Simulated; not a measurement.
# Bi8O12, PBE: a self-consistent calculation at fixed positions

Program: an electronic-structure code (development build), plane waves with its own PAW datasets. The cell is a slab in vacuum. It was generated, and needn't be a real material.

## Input

Lengths are in Å, energies in eV and positions fractional. Keys for the starting density, mixing and convergence are left out.

```yaml
crystal:
  lattice:
    - [5.425932, 0.0, 0.0]
    - [0.108089, 7.595118, 0.0]
    - [0.0, 0.0, 19.43335]
  atoms:
    - { symbol: Bi, position: [0.497254, 0.607915, 0.04214] }
    - { symbol: Bi, position: [0.509689, 0.103537, 0.247747] }
    - { symbol: Bi, position: [0.017835, 0.335415, 0.154369] }
    - { symbol: Bi, position: [0.98452, 0.832395, 0.341224] }
    - { symbol: Bi, position: [0.985275, 0.862959, 0.150701] }
    - { symbol: Bi, position: [0.97145, 0.323582, 0.354292] }
    - { symbol: Bi, position: [0.49012, 0.110381, 0.057367] }
    - { symbol: Bi, position: [0.513041, 0.590123, 0.252548] }
    - { symbol: O, position: [0.735558, 0.122672, 0.134996] }
    - { symbol: O, position: [0.770072, 0.609383, 0.358658] }
    - { symbol: O, position: [0.718587, 0.406641, 0.049868] }
    - { symbol: O, position: [0.747041, 0.852187, 0.242139] }
    - { symbol: O, position: [0.254702, 0.856474, 0.053216] }
    - { symbol: O, position: [0.233427, 0.354405, 0.242889] }
    - { symbol: O, position: [0.255693, 0.09221, 0.148339] }
    - { symbol: O, position: [0.20052, 0.577227, 0.333304] }
    - { symbol: O, position: [0.260598, 0.613068, 0.148353] }
    - { symbol: O, position: [0.237032, 0.089078, 0.341097] }
    - { symbol: O, position: [0.720282, 0.602895, 0.152169] }
    - { symbol: O, position: [0.73936, 0.109208, 0.340415] }
kpoints:
  mp_grid: { grid: [4, 3, 1], shift: [0.0, 0.5, 0.0] }
magnetization:
  spin_polarized: false
scf:
  occupations: { method: fermi_dirac }
  lower_state_search: "off"
hamiltonian:
  pseudopotentials: { kind: paw }
  xc: pbe
basis:
  ecutwfc: 420
```

## Result

- Free energy: -105963.6717 eV per cell, -5298.1836 eV per atom (its zero depends on the PAW datasets)
- Energy extrapolated to zero smearing: -105963.5380 eV per cell
- Valence electrons: 192
- k-points at the start of the run: 7
- Spin: not polarised

Electrons near each atom are the smooth valence density's integral over a sphere (radii in Å: Bi 1.40, O 0.95). The spheres may overlap, only waves up to 11 Å⁻¹ are summed, and the values aren't ionic charges.

| Atom | Electrons |
|---|---|
| Bi 1 | 12.86 |
| Bi 2 | 12.75 |
| Bi 3 | 12.78 |
| Bi 4 | 12.74 |
| Bi 5 | 12.71 |
| Bi 6 | 12.69 |
| Bi 7 | 12.84 |
| Bi 8 | 12.66 |
| O 9 | 5.73 |
| O 10 | 5.59 |
| O 11 | 5.64 |
| O 12 | 5.68 |
| O 13 | 5.56 |
| O 14 | 5.66 |
| O 15 | 5.72 |
| O 16 | 5.56 |
| O 17 | 5.55 |
| O 18 | 5.55 |
| O 19 | 5.57 |
| O 20 | 5.65 |

Long-wave Fourier components of the smooth valence density, as its integral over the cell times exp(-iG·r), in electrons:

| h k l | d, Å | Re | Im |
|---|---|---|---|
| 0 0 1 | 19.433 | 41.0 | -141 |
| 0 0 2 | 9.717 | -41.4 | -25.4 |
| 0 1 0 | 7.595 | 0.07 | -1.57 |
| 0 1 1 | 7.074 | -1.65 | -0.43 |
| 0 1 -1 | 7.074 | 2.81 | 2.90 |
| 0 0 3 | 6.478 | 20.7 | -19.5 |
| 0 1 2 | 5.984 | -3.23 | -1.58 |
| 0 1 -2 | 5.984 | -1.71 | 5.07 |
| 1 0 0 | 5.425 | -0.81 | 3.75 |
| 1 0 1 | 5.226 | -22.5 | -11.3 |
| 1 0 -1 | 5.226 | -28.5 | 4.24 |
| 0 1 3 | 4.929 | -5.28 | 1.58 |
| 0 1 -3 | 4.929 | -1.75 | 4.32 |
| 0 0 4 | 4.858 | -25.1 | -33.4 |

This state isn't known to be the ground state.
